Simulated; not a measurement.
# O4Na2Cu2, PBE +U: a self-consistent calculation at fixed positions

Program: an electronic-structure code (development build), plane waves with its own PAW datasets. The cell matches entry 1527508 of the Crystallography Open Database, at 1.026 times its volume per atom.

## Input

Lengths are in Å, energies in eV and positions fractional. Keys for the starting density, mixing and convergence are left out.

```yaml
crystal:
  lattice:
    - [-1.38641117, 5.29212095, 0.0]
    - [6.93060321, -5.29212095, 0.0]
    - [-1.38754099, -0.03386436, 3.20470642]
  atoms:
    - { symbol: O, position: [0.0175, 0.7875, 0.92] }
    - { symbol: O, position: [0.5175, 0.2875, 0.92] }
    - { symbol: O, position: [0.4825, 0.7125, 0.08] }
    - { symbol: O, position: [0.9825, 0.2125, 0.08] }
    - { symbol: Na, position: [0.0, 0.5, 0.5] }
    - { symbol: Na, position: [0.5, 0.0, 0.5] }
    - { symbol: Cu, position: [0.0, 0.0, 0.0], spin: 1.0 }
    - { symbol: Cu, position: [0.5, 0.5, 0.0], spin: 1.0 }
kpoints:
  mp_grid: { grid: [6, 4, 6], shift: [0.0, 0.5, 0.5] }
magnetization:
  spin_polarized: true
scf:
  occupations: { method: fermi_dirac }
hamiltonian:
  pseudopotentials: { kind: paw }
  xc: pbe
  hubbard:
    projectors: all-electron-ortho-atomic
    sites: [{ species: Cu, l: d, u_eff: 2.21 }]
total_charge: 1
basis:
  ecutwfc: 420
```

## Result

- Free energy: -18495.7206 eV per cell, -2311.9651 eV per atom (its zero depends on the PAW datasets)
- Energy extrapolated to zero smearing: -18495.6606 eV per cell
- Valence electrons: 79
- k-points at the start of the run: 72
- Spin: collinear
- Total spin moment of the cell: about 0.9 μB

Electrons near each atom are the smooth valence density's integral over a sphere (radii in Å: O 0.95, Na 1.40, Cu 1.40). The spheres may overlap, only waves up to 11 Å⁻¹ are summed, and the values aren't ionic charges. The spin moments are the program's own, from other spheres that don't overlap.

| Atom | Electrons | Spin moment, μB |
|---|---|---|
| O 1 | 5.53 | 0.15 |
| O 2 | 5.53 | 0.15 |
| O 3 | 5.53 | 0.15 |
| O 4 | 5.53 | 0.15 |
| Na 5 | 8.39 | 0.00 |
| Na 6 | 8.39 | 0.00 |
| Cu 7 | 19.44 | 0.10 |
| Cu 8 | 19.44 | 0.10 |

Long-wave Fourier components of the smooth valence density, as its integral over the cell times exp(-iG·r), in electrons:

| h k l | d, Å | Re | Im |
|---|---|---|---|
| 1 -1 0 | 5.292 | 21.0 | 0.00 |
| 0 0 1 | 3.205 | 31.9 | 0.00 |
| 1 -1 -1 | 2.754 | 34.3 | 0.00 |
| 1 -1 1 | 2.728 | 49.8 | 0.00 |
| 2 -2 0 | 2.646 | 24.0 | 0.00 |
| 0 2 -1 | 2.477 | 5.31 | 0.00 |
| 1 -3 0 | 2.476 | 5.31 | 0.00 |
| 1 -3 1 | 2.472 | 24.8 | 0.00 |
| 0 2 0 | 2.471 | 24.8 | 0.00 |
| 1 1 -1 | 2.068 | 43.6 | 0.00 |
| 2 -4 0 | 2.068 | 43.6 | 0.00 |
| 2 -4 1 | 2.060 | 16.5 | 0.00 |
| 1 1 0 | 2.059 | 16.5 | 0.00 |
| 2 -2 -1 | 2.051 | 0.42 | 0.00 |

This state isn't known to be the ground state.
